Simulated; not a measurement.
# Tm6C3B2Br3, a composed functional: a self-consistent calculation at fixed positions

Program: an electronic-structure code (development build), plane waves with its own PAW datasets. The cell is a known structure type with other elements put in, at an estimated volume. It was generated, and needn't be a real material.

## Input

Lengths are in Å, energies in eV and positions fractional. Keys for the starting density, mixing and convergence are left out.

```yaml
crystal:
  lattice:
    - [8.320447, 0.0, 0.0]
    - [0.0, 3.703673, 0.0]
    - [-3.787796, 0.0, 9.131019]
  atoms:
    - { symbol: Tm, position: [0.37219, 0.5, 0.22227] }
    - { symbol: Tm, position: [0.62781, 0.5, 0.77773] }
    - { symbol: Tm, position: [0.28665, 0.0, 0.48357] }
    - { symbol: Tm, position: [0.71335, 0.0, 0.51643] }
    - { symbol: C, position: [0.5, 0.5, 0.5] }
    - { symbol: B, position: [0.0928, 0.0, 0.065] }
    - { symbol: B, position: [0.9072, 0.0, 0.935] }
    - { symbol: Br, position: [0.65045, 0.0, 0.18683] }
    - { symbol: Br, position: [0.34955, 0.0, 0.81317] }
    - { symbol: Br, position: [0.0, 0.5, 0.5] }
    - { symbol: Tm, position: [0.94329, 0.5, 0.16333] }
    - { symbol: Tm, position: [0.05671, 0.5, 0.83667] }
    - { symbol: C, position: [0.1673, 0.0, 0.2264] }
    - { symbol: C, position: [0.8327, 0.0, 0.7736] }
kpoints:
  mp_grid: { grid: [3, 5, 2], shift: [0.0, 0.0, 0.0] }
magnetization:
  spin_polarized: false
scf:
  occupations: { method: fermi_dirac }
  lower_state_search: "off"
hamiltonian:
  pseudopotentials: { kind: paw }
  xc: { exchange: { slater: 0.28, b88: 0.72 }, correlation: pbesol }
basis:
  ecutwfc: 420
```

## Result

- Free energy: -86524.7481 eV per cell, -6180.3391 eV per atom (its zero depends on the PAW datasets)
- Energy extrapolated to zero smearing: -86523.6878 eV per cell
- Valence electrons: 177
- k-points at the start of the run: 12
- Spin: not polarised

Electrons near each atom are the smooth valence density's integral over a sphere (radii in Å: Tm 1.40, C 1.06, B 1.15, Br 1.40). The spheres may overlap, only waves up to 11 Å⁻¹ are summed, and the values aren't ionic charges.

| Atom | Electrons |
|---|---|
| Tm 1 | 20.94 |
| Tm 2 | 20.94 |
| Tm 3 | 20.98 |
| Tm 4 | 20.98 |
| C 5 | 3.56 |
| B 6 | 3.49 |
| B 7 | 3.49 |
| Br 8 | 6.15 |
| Br 9 | 6.15 |
| Br 10 | 6.19 |
| Tm 11 | 20.97 |
| Tm 12 | 20.97 |
| C 13 | 3.97 |
| C 14 | 3.97 |

Long-wave Fourier components of the smooth valence density, as its integral over the cell times exp(-iG·r), in electrons:

| h k l | d, Å | Re | Im |
|---|---|---|---|
| 0 0 1 | 9.131 | -12.4 | 0.00 |
| 1 0 0 | 7.685 | 4.00 | 0.00 |
| 1 0 -1 | 7.453 | 45.4 | 0.00 |
| 1 0 1 | 5.010 | 4.09 | 0.00 |
| 1 0 -2 | 4.819 | -7.76 | 0.00 |
| 0 0 2 | 4.566 | -18.0 | 0.00 |
| 2 0 -1 | 4.157 | -4.39 | 0.00 |
| 2 0 0 | 3.843 | -3.17 | 0.00 |
| 2 0 -2 | 3.726 | -49.0 | 0.00 |
| 0 1 0 | 3.704 | -24.4 | 0.00 |
| 0 1 1 | 3.432 | -44.0 | 0.00 |
| 0 1 -1 | 3.432 | -44.0 | 0.00 |
| 1 0 2 | 3.395 | 13.1 | 0.00 |
| 1 1 0 | 3.337 | -15.0 | 0.00 |

This state isn't known to be the ground state.
